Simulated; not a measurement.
# DyBV3, PBE: a self-consistent calculation at fixed positions

Program: an electronic-structure code (development build), plane waves with its own PAW datasets. The cell is a known structure type with other elements put in, at an estimated volume. It was generated, and needn't be a real material.

## Input

Lengths are in Å, energies in eV and positions fractional. Keys for the starting density, mixing and convergence are left out.

```yaml
crystal:
  lattice:
    - [4.20916544, 0.0, 0.0]
    - [0.0, 4.20916544, 0.0]
    - [0.0, 0.0, 4.20916544]
  atoms:
    - { symbol: Dy, position: [0.0, 0.0, 0.0], spin: 5.0 }
    - { symbol: B, position: [0.5, 0.5, 0.5] }
    - { symbol: V, position: [0.0, 0.5, 0.5], spin: -2.0 }
    - { symbol: V, position: [0.5, 0.0, 0.5], spin: 2.0 }
    - { symbol: V, position: [0.5, 0.5, 0.0], spin: -2.0 }
kpoints:
  mp_grid: { grid: [4, 4, 4], shift: [0.0, 0.0, 0.0] }
magnetization:
  spin_polarized: true
scf:
  occupations: { method: cold, width: 0.0261 }
hamiltonian:
  pseudopotentials: { kind: paw }
  xc: pbe
basis:
  ecutwfc: 420
```

## Result

- Free energy: -19497.2382 eV per cell, -3899.4476 eV per atom (its zero depends on the PAW datasets)
- Energy extrapolated to zero smearing: -19497.2381 eV per cell
- Valence electrons: 62
- k-points at the start of the run: 36 (the crystal's symmetry wasn't imposed)
- Spin: collinear
- Total spin moment of the cell: about 4.4 μB

Electrons near each atom are the smooth valence density's integral over a sphere (radii in Å: Dy 1.40, B 1.15, V 1.40). The spheres may overlap, only waves up to 11 Å⁻¹ are summed, and the values aren't ionic charges. The spin moments are the program's own, from other spheres that don't overlap.

| Atom | Electrons | Spin moment, μB |
|---|---|---|
| Dy 1 | 18.06 | 4.84 |
| B 2 | 3.31 | 0.02 |
| V 3 | 12.37 | -0.58 |
| V 4 | 12.36 | 0.78 |
| V 5 | 12.36 | -0.60 |

Long-wave Fourier components of the smooth valence density, as its integral over the cell times exp(-iG·r), in electrons:

| h k l | d, Å | Re | Im |
|---|---|---|---|
| 0 0 1 | 4.209 | 3.05 | 0.00 |
| 0 1 0 | 4.209 | 3.04 | 0.00 |
| 1 0 0 | 4.209 | 3.04 | 0.00 |
| 0 1 1 | 2.976 | 5.69 | 0.00 |
| 0 1 -1 | 2.976 | 5.69 | 0.00 |
| 1 0 1 | 2.976 | 5.69 | 0.00 |
| 1 0 -1 | 2.976 | 5.69 | 0.00 |
| 1 1 0 | 2.976 | 5.68 | 0.00 |
| 1 -1 0 | 2.976 | 5.68 | 0.00 |
| 1 1 1 | 2.430 | 30.4 | 0.00 |
| 1 1 -1 | 2.430 | 30.4 | 0.00 |
| 1 -1 1 | 2.430 | 30.4 | 0.00 |
| 1 -1 -1 | 2.430 | 30.4 | 0.00 |
| 0 0 2 | 2.105 | 27.7 | 0.00 |

This state isn't known to be the ground state. An open f shell has many self-consistent states, and a run often ends in a higher one.
